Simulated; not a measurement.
# Cr4Si4, PBE: a self-consistent calculation at fixed positions

Program: an electronic-structure code (development build), plane waves with its own PAW datasets. The cell is strained, with displaced atoms. It was generated, and needn't be a real material.

## Input

Lengths are in Å, energies in eV and positions fractional. Keys for the starting density, mixing and convergence are left out.

```yaml
crystal:
  lattice:
    - [4.611669, 0.032402, -0.038616]
    - [0.032402, 4.680733, 0.057604]
    - [-0.038616, 0.057604, 4.63732]
  atoms:
    - { symbol: Cr, position: [0.180388, 0.151431, 0.086391] }
    - { symbol: Cr, position: [0.389042, 0.82397, 0.616385] }
    - { symbol: Cr, position: [0.684406, 0.322318, 0.857168] }
    - { symbol: Cr, position: [0.862569, 0.643755, 0.407336] }
    - { symbol: Si, position: [0.794724, 0.884437, 0.845497] }
    - { symbol: Si, position: [0.69295, 0.191246, 0.33926] }
    - { symbol: Si, position: [0.357025, 0.68356, 0.130279] }
    - { symbol: Si, position: [0.169883, 0.356004, 0.671768] }
kpoints:
  mp_grid: { grid: [4, 4, 4], shift: [0.0, 0.0, 0.5] }
magnetization:
  spin_polarized: false
scf:
  occupations: { method: fermi_dirac }
  lower_state_search: "off"
hamiltonian:
  pseudopotentials: { kind: paw }
  xc: pbe
basis:
  ecutwfc: 420
```

## Result

- Free energy: -16053.7720 eV per cell, -2006.7215 eV per atom (its zero depends on the PAW datasets)
- Energy extrapolated to zero smearing: -16053.6235 eV per cell
- Valence electrons: 72
- k-points at the start of the run: 32
- Spin: not polarised

Electrons near each atom are the smooth valence density's integral over a sphere (radii in Å: Cr 1.40, Si 1.40). The spheres may overlap, only waves up to 11 Å⁻¹ are summed, and the values aren't ionic charges.

| Atom | Electrons |
|---|---|
| Cr 1 | 13.95 |
| Cr 2 | 13.97 |
| Cr 3 | 14.14 |
| Cr 4 | 13.91 |
| Si 5 | 4.16 |
| Si 6 | 3.82 |
| Si 7 | 3.75 |
| Si 8 | 4.05 |

Long-wave Fourier components of the smooth valence density, as the integral over the cell of the density times exp(-iG·r), in electrons:

| h k l | d, Å | Re | Im |
|---|---|---|---|
| 0 1 0 | 4.679 | -0.14 | -0.76 |
| 0 0 1 | 4.636 | -0.58 | 4.86 |
| 1 0 0 | 4.611 | -1.59 | 2.07 |
| 0 1 1 | 3.335 | 5.77 | -23.4 |
| 1 1 0 | 3.308 | -2.23 | -16.5 |
| 1 0 -1 | 3.297 | 4.12 | 8.28 |
| 1 -1 0 | 3.261 | -4.24 | -11.9 |
| 0 1 -1 | 3.253 | 3.26 | -23.3 |
| 1 0 1 | 3.242 | -2.11 | -15.7 |
| 1 -1 -1 | 2.705 | 12.0 | 12.9 |
| 1 1 1 | 2.700 | 9.73 | 12.3 |
| 1 1 -1 | 2.686 | 6.13 | -13.9 |
| 1 -1 1 | 2.631 | 5.41 | -13.8 |
| 0 2 0 | 2.340 | -14.2 | -2.28 |

This state isn't known to be the ground state. Spin polarisation was switched off, and a magnetic state may lie much lower.
